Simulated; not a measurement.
# NC4H4F3, a composed functional: a self-consistent calculation at fixed positions

Program: an electronic-structure code (development build), plane waves with its own PAW datasets. The system is an isolated atom, molecule or cluster in a periodic box.

## Input

Lengths are in Å, energies in eV and positions fractional. Keys for the starting density, mixing and convergence are left out.

```yaml
crystal:
  lattice:
    - [15.924059, 0.0, 0.0]
    - [0.0, 13.988365, 0.0]
    - [0.0, 0.0, 14.496521]
  atoms:
    - { symbol: "N", position: [0.388584661, 0.521219738, 0.562418312] }
    - { symbol: C, position: [0.459048094, 0.479746561, 0.509934051] }
    - { symbol: C, position: [0.462574901, 0.519359465, 0.413373512] }
    - { symbol: C, position: [0.540188312, 0.499731138, 0.562306568] }
    - { symbol: C, position: [0.604805116, 0.519903382, 0.598731007] }
    - { symbol: H, position: [0.398485589, 0.596173369, 0.560303418] }
    - { symbol: H, position: [0.337054121, 0.50908632, 0.523135284] }
    - { symbol: F, position: [0.450569687, 0.383695279, 0.504269691] }
    - { symbol: H, position: [0.514175111, 0.493279376, 0.377878018] }
    - { symbol: F, position: [0.392675393, 0.499572894, 0.370245375] }
    - { symbol: F, position: [0.470028485, 0.616304721, 0.421343569] }
    - { symbol: H, position: [0.662945879, 0.534612983, 0.629754625] }
kpoints:
  mp_grid: { grid: [1, 1, 1], shift: [0, 0, 0] }
magnetization:
  spin_polarized: false
scf:
  occupations: { method: fermi_dirac }
hamiltonian:
  pseudopotentials: { kind: paw }
  xc:
    exchange: pbe
    correlation: pbe
    exx: { coeff: 0.41, omega: 0.18 }
basis:
  ecutwfc: 420
```

## Result

- Free energy: -3871.7388 eV per cell, -322.6449 eV per atom (its zero depends on the PAW datasets)
- Valence electrons: 46
- k-points at the start of the run: 1
- Spin: not polarised

Electrons near each atom are the smooth valence density's integral over a sphere (radii in Å: N 1.02, C 1.06, H 0.66, F 0.96). The spheres may overlap, only waves up to 11 Å⁻¹ are summed, and the values aren't ionic charges.

| Atom | Electrons |
|---|---|
| N 1 | 5.45 |
| C 2 | 5.09 |
| C 3 | 5.54 |
| C 4 | 4.59 |
| C 5 | 4.56 |
| H 6 | 0.89 |
| H 7 | 0.98 |
| F 8 | 6.90 |
| H 9 | 0.97 |
| F 10 | 6.95 |
| F 11 | 6.89 |
| H 12 | 0.88 |

Long-wave Fourier components of the smooth valence density, as its integral over the cell times exp(-iG·r), in electrons:

| h k l | d, Å | Re | Im |
|---|---|---|---|
| 1 0 0 | 15.924 | -39.9 | -10.0 |
| 0 0 1 | 14.496 | -39.5 | -3.69 |
| 0 1 0 | 13.988 | -41.2 | 1.79 |
| 1 0 1 | 10.720 | 29.8 | 12.5 |
| 1 0 -1 | 10.720 | 39.3 | 4.81 |
| 1 1 0 | 10.509 | 35.2 | 7.45 |
| 1 -1 0 | 10.509 | 35.7 | 10.4 |
| 0 1 1 | 10.066 | 36.8 | 2.04 |
| 0 1 -1 | 10.066 | 33.4 | -3.89 |
| 1 1 1 | 8.509 | -27.4 | -10.6 |
| 1 1 -1 | 8.509 | -32.8 | -3.32 |
| 1 -1 1 | 8.509 | -24.4 | -10.9 |
| 1 -1 -1 | 8.509 | -37.2 | -5.69 |
| 2 0 0 | 7.962 | 25.1 | 16.5 |

This state isn't known to be the ground state.
